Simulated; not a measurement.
# Ba2Ti2O6, a composed functional +U: a self-consistent calculation at fixed positions

Program: an electronic-structure code (development build), plane waves with its own PAW datasets. The cell matches entry 1513252 of the Crystallography Open Database, at 0.987 times its volume per atom.

## Input

Lengths are in Å, energies in eV and positions fractional. Keys for the starting density, mixing and convergence are left out.

```yaml
crystal:
  lattice:
    - [3.97250323, 3.97250323, 0.0]
    - [3.97250323, -3.97250323, 0.0]
    - [0.0, 0.0, 4.02297458]
  atoms:
    - { symbol: Ba, position: [0.0, 0.0, 0.0], spin: 0.0 }
    - { symbol: Ba, position: [0.5, 0.5, 0.0], spin: 0.0 }
    - { symbol: Ti, position: [0.0, 0.5, 0.476], spin: 1.0 }
    - { symbol: Ti, position: [0.5, 0.0, 0.476], spin: 1.0 }
    - { symbol: O, position: [0.0, 0.5, 0.043], spin: 0.0 }
    - { symbol: O, position: [0.5, 0.0, 0.043], spin: 0.0 }
    - { symbol: O, position: [0.25, 0.75, 0.533], spin: 0.0 }
    - { symbol: O, position: [0.75, 0.25, 0.533], spin: 0.0 }
    - { symbol: O, position: [0.25, 0.25, 0.533], spin: 0.0 }
    - { symbol: O, position: [0.75, 0.75, 0.533], spin: 0.0 }
kpoints:
  mp_grid: { grid: [3, 3, 5], shift: [0.5, 0.5, 0.5] }
magnetization:
  spin_polarized: true
scf:
  occupations: { method: fermi_dirac }
  lower_state_search: "off"
hamiltonian:
  pseudopotentials: { kind: paw }
  xc:
    exchange: { pbe: { weight: 1.0, kappa: 1.136, mu: 0.121 } }
    correlation: { pbesol: 1.0 }
  hubbard:
    projectors: all-electron-ortho-atomic
    sites: [{ species: Ti, l: d, u_eff: 1.81 }]
basis:
  ecutwfc: 420
```

## Result

- Free energy: -20050.9603 eV per cell, -2005.0960 eV per atom (its zero depends on the PAW datasets)
- Energy extrapolated to zero smearing: -20050.9603 eV per cell
- Valence electrons: 80
- k-points at the start of the run: 9
- Spin: collinear, with every site's spin moment under 0.01 μB

Electrons near each atom are the smooth valence density's integral over a sphere (radii in Å: Ba 1.40, Ti 1.40, O 0.95). The spheres may overlap, only waves up to 11 Å⁻¹ are summed, and the values aren't ionic charges.

| Atom | Electrons |
|---|---|
| Ba 1 | 7.45 |
| Ba 2 | 7.45 |
| Ti 3 | 12.07 |
| Ti 4 | 12.07 |
| O 5 | 5.75 |
| O 6 | 5.75 |
| O 7 | 5.70 |
| O 8 | 5.70 |
| O 9 | 5.70 |
| O 10 | 5.70 |

Long-wave Fourier components of the smooth valence density, as its integral over the cell times exp(-iG·r), in electrons:

| h k l | d, Å | Re | Im |
|---|---|---|---|
| 0 0 1 | 4.023 | -16.8 | -1.14 |
| 1 1 0 | 3.973 | -17.0 | 0.00 |
| 1 -1 0 | 3.973 | -17.0 | 0.00 |
| 1 1 1 | 2.827 | 11.2 | 4.44 |
| 1 1 -1 | 2.827 | 11.2 | -4.44 |
| 1 -1 1 | 2.827 | 11.2 | 4.44 |
| 1 -1 -1 | 2.827 | 11.2 | -4.44 |
| 0 2 0 | 2.809 | 10.9 | 0.00 |
| 2 0 0 | 2.809 | 10.9 | 0.00 |
| 0 2 1 | 2.303 | 13.5 | -6.68 |
| 0 2 -1 | 2.303 | 13.5 | 6.68 |
| 2 0 1 | 2.303 | 13.5 | -6.68 |
| 2 0 -1 | 2.303 | 13.5 | 6.68 |
| 0 0 2 | 2.011 | 27.4 | -5.31 |

This state isn't known to be the ground state.
